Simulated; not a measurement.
# Co3YbB2, BLYP: a self-consistent calculation at fixed positions

Program: an electronic-structure code (development build), plane waves with its own PAW datasets. The cell is a known structure type with other elements put in, at an estimated volume. It was generated, and needn't be a real material.

## Input

Lengths are in Å, energies in eV and positions fractional. Keys for the starting density, mixing and convergence are left out.

```yaml
crystal:
  lattice:
    - [2.463431, 4.266784, 0.0]
    - [-2.463431, 4.266784, 0.0]
    - [0.0, 0.0, 2.960409]
  atoms:
    - { symbol: Co, position: [0.5, 0.5, 0.5] }
    - { symbol: Co, position: [0.5, 0.0, 0.5] }
    - { symbol: Co, position: [0.0, 0.5, 0.5] }
    - { symbol: Yb, position: [0.0, 0.0, 0.0] }
    - { symbol: B, position: [0.3333, 0.3334, 0.0] }
    - { symbol: B, position: [0.6666, 0.6667, 0.0] }
kpoints:
  mp_grid: { grid: [4, 4, 6], shift: [0.0, 0.0, 0.5] }
magnetization:
  spin_polarized: false
scf:
  occupations: { method: methfessel_paxton, width: 0.0364 }
  lower_state_search: "off"
hamiltonian:
  pseudopotentials: { kind: paw }
  xc: blyp
basis:
  ecutwfc: 420
```

## Result

- Free energy: -29535.3624 eV per cell, -4922.5604 eV per atom (its zero depends on the PAW datasets)
- Energy extrapolated to zero smearing: -29535.3621 eV per cell
- Valence electrons: 81
- k-points at the start of the run: 21
- Spin: not polarised

Electrons near each atom are the smooth valence density's integral over a sphere (radii in Å: Co 1.39, Yb 1.40, B 1.15). The spheres may overlap, only waves up to 11 Å⁻¹ are summed, and the values aren't ionic charges.

| Atom | Electrons |
|---|---|
| Co 1 | 17.52 |
| Co 2 | 17.52 |
| Co 3 | 17.52 |
| Yb 4 | 22.26 |
| B 5 | 3.21 |
| B 6 | 3.21 |

Long-wave Fourier components of the smooth valence density, as its integral over the cell times exp(-iG·r), in electrons:

| h k l | d, Å | Re | Im |
|---|---|---|---|
| 0 1 0 | 4.267 | 2.88 | 0.00 |
| 1 0 0 | 4.267 | 2.88 | 0.00 |
| 1 1 0 | 4.267 | 2.88 | 0.00 |
| 0 0 1 | 2.960 | -18.6 | 0.00 |
| 1 -1 0 | 2.463 | 4.93 | 0.00 |
| 1 2 0 | 2.463 | 4.93 | 0.00 |
| 2 1 0 | 2.463 | 4.93 | 0.00 |
| 0 1 1 | 2.432 | 24.4 | 0.00 |
| 0 1 -1 | 2.432 | 24.4 | 0.00 |
| 1 0 1 | 2.432 | 24.4 | 0.00 |
| 1 0 -1 | 2.432 | 24.4 | 0.00 |
| 1 1 1 | 2.432 | 24.4 | 0.00 |
| 1 1 -1 | 2.432 | 24.4 | 0.00 |
| 0 2 0 | 2.133 | 42.2 | 0.00 |

This state isn't known to be the ground state.
